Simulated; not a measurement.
# Mn4Ge2O8, PBE: a self-consistent calculation at fixed positions

Program: an electronic-structure code (development build), plane waves with its own PAW datasets. The cell matches entry 9000262 of the Crystallography Open Database, at 1.039 times its volume per atom.

## Input

Lengths are in Å, energies in eV and positions fractional. Keys for the starting density, mixing and convergence are left out.

```yaml
crystal:
  lattice:
    - [5.328882, 0.0, 0.0]
    - [0.0, 9.391875, 0.0]
    - [0.0, 0.0, 2.991546]
  atoms:
    - { symbol: Mn, position: [0.0622, 0.3222, 0.5] }
    - { symbol: Mn, position: [0.9378, 0.6778, 0.5] }
    - { symbol: Mn, position: [0.5622, 0.1778, 0.5] }
    - { symbol: Mn, position: [0.4378, 0.8222, 0.5] }
    - { symbol: Ge, position: [0.0, 0.0, 0.0] }
    - { symbol: Ge, position: [0.5, 0.5, 0.0] }
    - { symbol: O, position: [0.2295, 0.0433, 0.5] }
    - { symbol: O, position: [0.7705, 0.9567, 0.5] }
    - { symbol: O, position: [0.7295, 0.4567, 0.5] }
    - { symbol: O, position: [0.2705, 0.5433, 0.5] }
    - { symbol: O, position: [0.3722, 0.3141, 0.0] }
    - { symbol: O, position: [0.6278, 0.6859, 0.0] }
    - { symbol: O, position: [0.8722, 0.1859, 0.0] }
    - { symbol: O, position: [0.1278, 0.8141, 0.0] }
kpoints:
  mp_grid: { grid: [4, 2, 6], shift: [0.5, 0.5, 0.0] }
magnetization:
  spin_polarized: false
scf:
  occupations: { method: fermi_dirac }
  lower_state_search: "off"
hamiltonian:
  pseudopotentials: { kind: paw }
  xc: pbe
basis:
  ecutwfc: 420
```

## Result

- Free energy: -28715.0274 eV per cell, -2051.0734 eV per atom (its zero depends on the PAW datasets)
- Energy extrapolated to zero smearing: -28714.6366 eV per cell
- Valence electrons: 136
- k-points at the start of the run: 8
- Spin: not polarised

Electrons near each atom are the smooth valence density's integral over a sphere (radii in Å: Mn 1.40, Ge 1.40, O 0.95). The spheres may overlap, only waves up to 11 Å⁻¹ are summed, and the values aren't ionic charges.

| Atom | Electrons |
|---|---|
| Mn 1 | 14.20 |
| Mn 2 | 14.20 |
| Mn 3 | 14.20 |
| Mn 4 | 14.20 |
| Ge 5 | 14.11 |
| Ge 6 | 14.11 |
| O 7 | 5.67 |
| O 8 | 5.67 |
| O 9 | 5.67 |
| O 10 | 5.67 |
| O 11 | 5.65 |
| O 12 | 5.65 |
| O 13 | 5.65 |
| O 14 | 5.65 |

Long-wave Fourier components of the smooth valence density, as the integral over the cell of the density times exp(-iG·r), in electrons:

| h k l | d, Å | Re | Im |
|---|---|---|---|
| 0 2 0 | 4.696 | -4.45 | 0.00 |
| 1 1 0 | 4.635 | 11.0 | 0.00 |
| 1 -1 0 | 4.635 | 11.0 | 0.00 |
| 1 2 0 | 3.523 | 13.6 | 0.00 |
| 1 -2 0 | 3.523 | -13.6 | 0.00 |
| 0 0 1 | 2.991 | -22.4 | 0.00 |
| 1 3 0 | 2.699 | 43.7 | 0.00 |
| 1 -3 0 | 2.699 | 43.7 | 0.00 |
| 2 0 0 | 2.664 | 28.8 | 0.00 |
| 2 1 0 | 2.563 | -10.4 | 0.00 |
| 2 -1 0 | 2.563 | 10.4 | 0.00 |
| 0 2 1 | 2.523 | 15.8 | 0.00 |
| 0 2 -1 | 2.523 | 15.8 | 0.00 |
| 1 1 1 | 2.514 | 34.3 | 0.00 |

This state isn't known to be the ground state. Spin polarisation was switched off, and a magnetic state may lie much lower.
